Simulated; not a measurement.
# Br4Se4Ag2, r2SCAN with spin-orbit coupling: a self-consistent calculation at fixed positions

Program: an electronic-structure code (development build), plane waves with its own PAW datasets. The cell is a known structure type with other elements put in, at an estimated volume. It was generated, and needn't be a real material.

## Input

Lengths are in Å, energies in eV and positions fractional. Keys for the starting density, mixing and convergence are left out.

```yaml
crystal:
  lattice:
    - [6.650372, 0.0, 0.0]
    - [-3.320662, 5.988173, 0.0]
    - [-2.768513, 1.872106, 6.830696]
  atoms:
    - { symbol: Br, position: [0.5747, 0.3522, 0.2157] }
    - { symbol: Br, position: [0.4253, 0.6478, 0.7843] }
    - { symbol: Se, position: [0.9165, 0.1049, 0.6679] }
    - { symbol: Se, position: [0.0835, 0.8951, 0.3321] }
    - { symbol: Br, position: [0.1603, 0.5113, 0.2164] }
    - { symbol: Br, position: [0.8397, 0.4887, 0.7836] }
    - { symbol: Se, position: [0.2673, 0.0465, 0.8542] }
    - { symbol: Se, position: [0.7327, 0.9535, 0.1458] }
    - { symbol: Ag, position: [0.129, 0.2601, 0.9997] }
    - { symbol: Ag, position: [0.871, 0.7399, 0.0003] }
kpoints:
  mp_grid: { grid: [3, 3, 3], shift: [0.5, 0.5, 0.5] }
magnetization:
  noncollinear: true
  spin_orbit: true
scf:
  occupations: { method: gaussian, width: 0.0147 }
hamiltonian:
  pseudopotentials: { kind: paw_fr }
  xc: r2scan
basis:
  ecutwfc: 500
```

## Result

- Free energy: -48247.1787 eV per cell, -4824.7179 eV per atom (its zero depends on the PAW datasets)
- Energy extrapolated to zero smearing: -48247.1774 eV per cell
- Valence electrons: 130
- k-points at the start of the run: 14
- Spin: spinor wavefunctions, with every site's spin moment under 0.01 μB

Electrons near each atom are the smooth valence density's integral over a sphere (radii in Å: Br 1.40, Se 1.40, Ag 1.40). The spheres may overlap, only waves up to 11 Å⁻¹ are summed, and the values aren't ionic charges.

| Atom | Electrons |
|---|---|
| Br 1 | 6.03 |
| Br 2 | 6.03 |
| Se 3 | 14.75 |
| Se 4 | 14.75 |
| Br 5 | 6.03 |
| Br 6 | 6.03 |
| Se 7 | 14.78 |
| Se 8 | 14.78 |
| Ag 9 | 18.06 |
| Ag 10 | 18.06 |

Long-wave Fourier components of the smooth valence density, as its integral over the cell times exp(-iG·r), in electrons:

| h k l | d, Å | Re | Im |
|---|---|---|---|
| 0 0 1 | 6.831 | 43.0 | 0.00 |
| 0 1 0 | 5.775 | 29.4 | 0.00 |
| 1 0 0 | 5.678 | 40.3 | 0.00 |
| 1 -1 -1 | 5.463 | 22.0 | 0.00 |
| 1 -1 0 | 5.225 | 33.2 | 0.00 |
| 0 1 1 | 5.129 | 13.2 | 0.00 |
| 1 0 -1 | 4.921 | 2.33 | 0.00 |
| 1 0 1 | 3.965 | 13.2 | 0.00 |
| 0 1 -1 | 3.928 | -12.8 | 0.00 |
| 1 -1 -2 | 3.695 | -24.7 | 0.00 |
| 1 -1 1 | 3.479 | 14.5 | 0.00 |
| 1 1 0 | 3.423 | -3.83 | 0.00 |
| 1 -2 -1 | 3.416 | -6.13 | 0.00 |
| 0 0 2 | 3.415 | -3.43 | 0.00 |

A later search on this cell and these settings reached a state 11 meV per atom lower, so the state above isn't the ground state.
